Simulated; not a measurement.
# La2Ge2Mg2, a composed functional: a self-consistent calculation at fixed positions

Program: an electronic-structure code (development build), plane waves with its own PAW datasets. The cell is a known structure type with other elements put in, at an estimated volume, with no exact symmetry. It was generated, and needn't be a real material.

## Input

Lengths are in Å, energies in eV and positions fractional. Keys for the starting density, mixing and convergence are left out.

```yaml
crystal:
  lattice:
    - [4.58055642, 0.00561155, 0.00255526]
    - [0.00561155, 4.44686535, -0.01359698]
    - [0.00421668, -0.02244017, 7.31048119]
  atoms:
    - { symbol: La, position: [0.751335, 0.244228, 0.497142] }
    - { symbol: La, position: [0.252939, 0.767044, 0.484776] }
    - { symbol: Ge, position: [0.232284, 0.267706, 0.760928] }
    - { symbol: Ge, position: [0.775831, 0.733506, 0.240866] }
    - { symbol: Mg, position: [0.295355, 0.265787, 0.183062] }
    - { symbol: Mg, position: [0.773941, 0.757431, 0.859558] }
kpoints:
  mp_grid: { grid: [4, 4, 3], shift: [0.5, 0.0, 0.5] }
magnetization:
  spin_polarized: true
scf:
  occupations: { method: fermi_dirac }
hamiltonian:
  pseudopotentials: { kind: paw }
  xc:
    exchange: { pbe: { weight: 1.0, kappa: 0.832, mu: 0.137 } }
    correlation: { lyp: 1.0 }
basis:
  ecutwfc: 420
```

## Result

- Free energy: -24654.7891 eV per cell, -4109.1315 eV per atom (its zero depends on the PAW datasets)
- Energy extrapolated to zero smearing: -24654.7158 eV per cell
- Valence electrons: 70
- k-points at the start of the run: 24
- Spin: collinear, with every site's spin moment under 0.01 μB

Electrons near each atom are the smooth valence density's integral over a sphere (radii in Å: La 1.40, Ge 1.40, Mg 1.40). The spheres may overlap, only waves up to 11 Å⁻¹ are summed, and the values aren't ionic charges.

| Atom | Electrons |
|---|---|
| La 1 | 8.52 |
| La 2 | 8.53 |
| Ge 3 | 12.93 |
| Ge 4 | 13.08 |
| Mg 5 | 8.89 |
| Mg 6 | 8.77 |

Long-wave Fourier components of the smooth valence density, as its integral over the cell times exp(-iG·r), in electrons:

| h k l | d, Å | Re | Im |
|---|---|---|---|
| 0 0 1 | 7.310 | -6.86 | -2.36 |
| 1 0 0 | 4.580 | 2.07 | 0.14 |
| 0 1 0 | 4.447 | -1.97 | -0.01 |
| 1 0 1 | 3.884 | 8.68 | 4.12 |
| 1 0 -1 | 3.880 | -8.49 | -0.66 |
| 0 1 -1 | 3.809 | -10.2 | 0.90 |
| 0 1 1 | 3.789 | 8.05 | 2.59 |
| 0 0 2 | 3.655 | -17.4 | 3.34 |
| 1 1 0 | 3.195 | -25.1 | 4.32 |
| 1 -1 0 | 3.187 | 25.0 | -2.73 |
| 1 1 -1 | 2.931 | -17.6 | 2.10 |
| 1 -1 1 | 2.927 | 10.6 | -1.23 |
| 1 1 1 | 2.923 | -13.8 | 2.54 |
| 1 -1 -1 | 2.916 | 21.1 | -0.38 |

This state isn't known to be the ground state.
